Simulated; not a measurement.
# HfLi2F6, PBE: a self-consistent calculation at fixed positions

Program: an electronic-structure code (development build), plane waves with its own PAW datasets. The cell is strained, with displaced atoms. It was generated, and needn't be a real material.

## Input

Lengths are in Å, energies in eV and positions fractional. Keys for the starting density, mixing and convergence are left out.

```yaml
crystal:
  lattice:
    - [2.374686, 4.296406, -0.105916]
    - [-2.445957, 4.337554, -0.041563]
    - [-0.060086, -0.079501, 4.718979]
  atoms:
    - { symbol: Hf, position: [0.990614, 0.007507, 0.012959], spin: 0.1111 }
    - { symbol: Li, position: [0.319478, 0.346826, 0.480766], spin: 0.1111 }
    - { symbol: Li, position: [0.645254, 0.682992, 0.508917], spin: 0.1111 }
    - { symbol: F, position: [0.012101, 0.333545, 0.251978], spin: 0.1111 }
    - { symbol: F, position: [0.680308, 0.991383, 0.250389], spin: 0.1111 }
    - { symbol: F, position: [0.303951, 0.679988, 0.253977], spin: 0.1111 }
    - { symbol: F, position: [0.650326, 0.336713, 0.758177], spin: 0.1111 }
    - { symbol: F, position: [0.340899, 0.981016, 0.750307], spin: 0.1111 }
    - { symbol: F, position: [0.016603, 0.656348, 0.750714], spin: 0.1111 }
kpoints:
  mp_grid: { grid: [4, 4, 4], shift: [0.5, 0.0, 0.5] }
magnetization:
  spin_polarized: true
scf:
  occupations: { method: fermi_dirac, width: 0.0831 }
hamiltonian:
  pseudopotentials: { kind: paw }
  xc: pbe
basis:
  ecutwfc: 420
total_charge: -1.0
```

## Result

- Free energy: -20983.4854 eV per cell, -2331.4984 eV per atom (its zero depends on the PAW datasets)
- Energy extrapolated to zero smearing: -20983.4458 eV per cell
- Valence electrons: 75
- k-points at the start of the run: 32
- Spin: collinear
- Total spin moment of the cell: about 1.0 μB

Electrons near each atom are the smooth valence density's integral over a sphere (radii in Å: Hf 1.40, Li 1.40, F 0.96). The spheres may overlap, only waves up to 11 Å⁻¹ are summed, and the values aren't ionic charges. The spin moments are the program's own, from other spheres that don't overlap.

| Atom | Electrons | Spin moment, μB |
|---|---|---|
| Hf 1 | 24.97 | 0.27 |
| Li 2 | 3.79 | 0.00 |
| Li 3 | 3.55 | 0.00 |
| F 4 | 6.81 | 0.02 |
| F 5 | 6.81 | 0.03 |
| F 6 | 6.85 | 0.00 |
| F 7 | 6.80 | 0.01 |
| F 8 | 6.78 | 0.01 |
| F 9 | 6.78 | 0.02 |

Long-wave Fourier components of the smooth valence density, as its integral over the cell times exp(-iG·r), in electrons:

| h k l | d, Å | Re | Im |
|---|---|---|---|
| 0 0 1 | 4.716 | 17.0 | -1.83 |
| 1 1 0 | 4.315 | 19.0 | 1.63 |
| 0 1 0 | 4.239 | 18.5 | 0.41 |
| 1 0 0 | 4.176 | 19.0 | -0.61 |
| 1 1 -1 | 3.239 | 19.4 | 0.97 |
| 1 0 -1 | 3.190 | 19.8 | 5.20 |
| 0 1 1 | 3.163 | 19.3 | -3.56 |
| 0 1 -1 | 3.142 | 20.2 | 0.91 |
| 1 1 1 | 3.130 | 20.6 | -0.31 |
| 1 0 1 | 3.067 | 19.3 | -1.90 |
| 1 2 0 | 2.489 | 5.30 | -1.32 |
| 2 1 0 | 2.451 | 3.73 | 1.46 |
| 1 -1 0 | 2.409 | 2.78 | 2.59 |
| 0 0 2 | 2.358 | -10.6 | -1.25 |

This state isn't known to be the ground state.
